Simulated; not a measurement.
# Ho2Ga6, r2SCAN: a self-consistent calculation at fixed positions

Program: an electronic-structure code (development build), plane waves with its own PAW datasets. The cell matches entry 1523404 of the Crystallography Open Database, at 1.020 times its volume per atom.

## Input

Lengths are in Å, energies in eV and positions fractional. Keys for the starting density, mixing and convergence are left out.

```yaml
crystal:
  lattice:
    - [4.26251933, 4.26251933, 0.0]
    - [4.26251933, -4.26251933, 0.0]
    - [0.0, 0.0, 4.26251933]
  atoms:
    - { symbol: Ho, position: [0.0, 0.0, 0.0], spin: 4.0 }
    - { symbol: Ho, position: [0.5, 0.5, 0.0], spin: -4.0 }
    - { symbol: Ga, position: [0.25, 0.75, 0.5] }
    - { symbol: Ga, position: [0.75, 0.25, 0.5] }
    - { symbol: Ga, position: [0.25, 0.25, 0.5] }
    - { symbol: Ga, position: [0.75, 0.75, 0.5] }
    - { symbol: Ga, position: [0.0, 0.5, 0.0] }
    - { symbol: Ga, position: [0.5, 0.0, 0.0] }
kpoints:
  mp_grid: { grid: [3, 3, 4], shift: [0.5, 0.5, 0.0] }
magnetization:
  spin_polarized: true
scf:
  occupations: { method: gaussian, width: 0.0283 }
hamiltonian:
  pseudopotentials: { kind: paw }
  xc: r2scan
basis:
  ecutwfc: 500
```

## Result

- Free energy: -45409.9903 eV per cell, -5676.2488 eV per atom (its zero depends on the PAW datasets)
- Energy extrapolated to zero smearing: -45409.9901 eV per cell
- Valence electrons: 120
- k-points at the start of the run: 19 (the crystal's symmetry wasn't imposed)
- Spin: collinear
- Total spin moment of the cell: about 0.0 μB

Electrons near each atom are the smooth valence density's integral over a sphere (radii in Å: Ho 1.40, Ga 1.40). The spheres may overlap, only waves up to 11 Å⁻¹ are summed, and the values aren't ionic charges. The spin moments are the program's own, from other spheres that don't overlap.

| Atom | Electrons | Spin moment, μB |
|---|---|---|
| Ho 1 | 18.79 | 3.99 |
| Ho 2 | 18.79 | -3.99 |
| Ga 3 | 11.91 | 0.00 |
| Ga 4 | 11.91 | 0.00 |
| Ga 5 | 11.91 | 0.00 |
| Ga 6 | 11.91 | 0.00 |
| Ga 7 | 11.91 | 0.00 |
| Ga 8 | 11.91 | 0.00 |

Long-wave Fourier components of the smooth valence density, as its integral over the cell times exp(-iG·r), in electrons:

| h k l | d, Å | Re | Im |
|---|---|---|---|
| 0 0 1 | 4.263 | 11.5 | 0.00 |
| 1 1 0 | 4.263 | 11.4 | 0.00 |
| 1 -1 0 | 4.263 | 11.4 | 0.00 |
| 0 2 0 | 3.014 | 8.53 | 0.00 |
| 1 1 1 | 3.014 | 8.53 | 0.00 |
| 1 1 -1 | 3.014 | 8.53 | 0.00 |
| 1 -1 1 | 3.014 | 8.53 | 0.00 |
| 1 -1 -1 | 3.014 | 8.53 | 0.00 |
| 2 0 0 | 3.014 | 8.53 | 0.00 |
| 0 2 1 | 2.461 | 71.1 | 0.00 |
| 0 2 -1 | 2.461 | 71.1 | 0.00 |
| 2 0 1 | 2.461 | 71.1 | 0.00 |
| 2 0 -1 | 2.461 | 71.1 | 0.00 |
| 0 0 2 | 2.131 | 63.4 | 0.00 |

This state isn't known to be the ground state. An open f shell has many self-consistent states, and a run often ends in a higher one.
